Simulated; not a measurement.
# VO2Li, r2SCAN +U: a self-consistent calculation at fixed positions

Program: an electronic-structure code (development build), plane waves with its own PAW datasets. The cell is a slab in vacuum. It was generated, and needn't be a real material.

## Input

Lengths are in Å, energies in eV and positions fractional. Keys for the starting density, mixing and convergence are left out.

```yaml
crystal:
  lattice:
    - [4.918194, 0.0, 0.0]
    - [-0.952065, 5.175379, 0.0]
    - [0.0, 0.0, 10.711642]
  atoms:
    - { symbol: V, position: [0.646654, 0.457385, 0.049846] }
    - { symbol: O, position: [0.035568, 0.691052, 0.07374] }
    - { symbol: O, position: [0.325427, 0.254519, 0.005429] }
    - { symbol: Li, position: [0.420056, 0.953369, 0.120238] }
kpoints:
  mp_grid: { grid: [4, 4, 1], shift: [0.5, 0.0, 0.0] }
magnetization:
  spin_polarized: true
scf:
  occupations: { method: fermi_dirac }
hamiltonian:
  pseudopotentials: { kind: paw }
  xc: r2scan
  hubbard: { projectors: atomic, sites: [{ species: V, l: d, u_eff: 3.93 }] }
basis:
  ecutwfc: 500
```

## Result

- Free energy: -4253.7854 eV per cell, -1063.4464 eV per atom (its zero depends on the PAW datasets)
- Energy extrapolated to zero smearing: -4253.7826 eV per cell
- Valence electrons: 28
- k-points at the start of the run: 8
- Spin: collinear
- Total spin moment of the cell: about 2.0 μB

Electrons near each atom are the smooth valence density's integral over a sphere (radii in Å: V 1.40, O 0.95, Li 1.40). The spheres may overlap, only waves up to 11 Å⁻¹ are summed, and the values aren't ionic charges. The spin moments are the program's own, from other spheres that don't overlap.

| Atom | Electrons | Spin moment, μB |
|---|---|---|
| V 1 | 12.15 | 1.77 |
| O 2 | 5.41 | -0.73 |
| O 3 | 5.57 | -0.40 |
| Li 4 | 2.53 | 0.02 |

Eigenvalues of the Hubbard occupation matrices (spin up; spin down):

- V 1 3d: 0.19 0.35 0.81 0.96 1.00; 0.00 0.00 0.14 0.15 0.24

Long-wave Fourier components of the smooth valence density, as its integral over the cell times exp(-iG·r), in electrons:

| h k l | d, Å | Re | Im |
|---|---|---|---|
| 0 0 1 | 10.712 | 25.1 | -8.42 |
| 0 0 2 | 5.356 | 18.0 | -13.5 |
| 0 1 0 | 5.175 | -10.4 | -2.61 |
| 1 0 0 | 4.837 | -5.28 | 0.87 |
| 0 1 1 | 4.660 | -8.14 | -0.43 |
| 0 1 -1 | 4.660 | -11.5 | -5.76 |
| 1 0 1 | 4.408 | -3.84 | 1.65 |
| 1 0 -1 | 4.408 | -6.03 | 0.01 |
| 1 -1 0 | 3.904 | 3.51 | -16.0 |
| 0 1 2 | 3.722 | -5.78 | 0.70 |
| 0 1 -2 | 3.722 | -10.8 | -9.13 |
| 1 -1 1 | 3.668 | -0.94 | -13.2 |
| 1 -1 -1 | 3.668 | 8.97 | -15.9 |
| 1 0 2 | 3.590 | -1.92 | 1.96 |

This state isn't known to be the ground state.
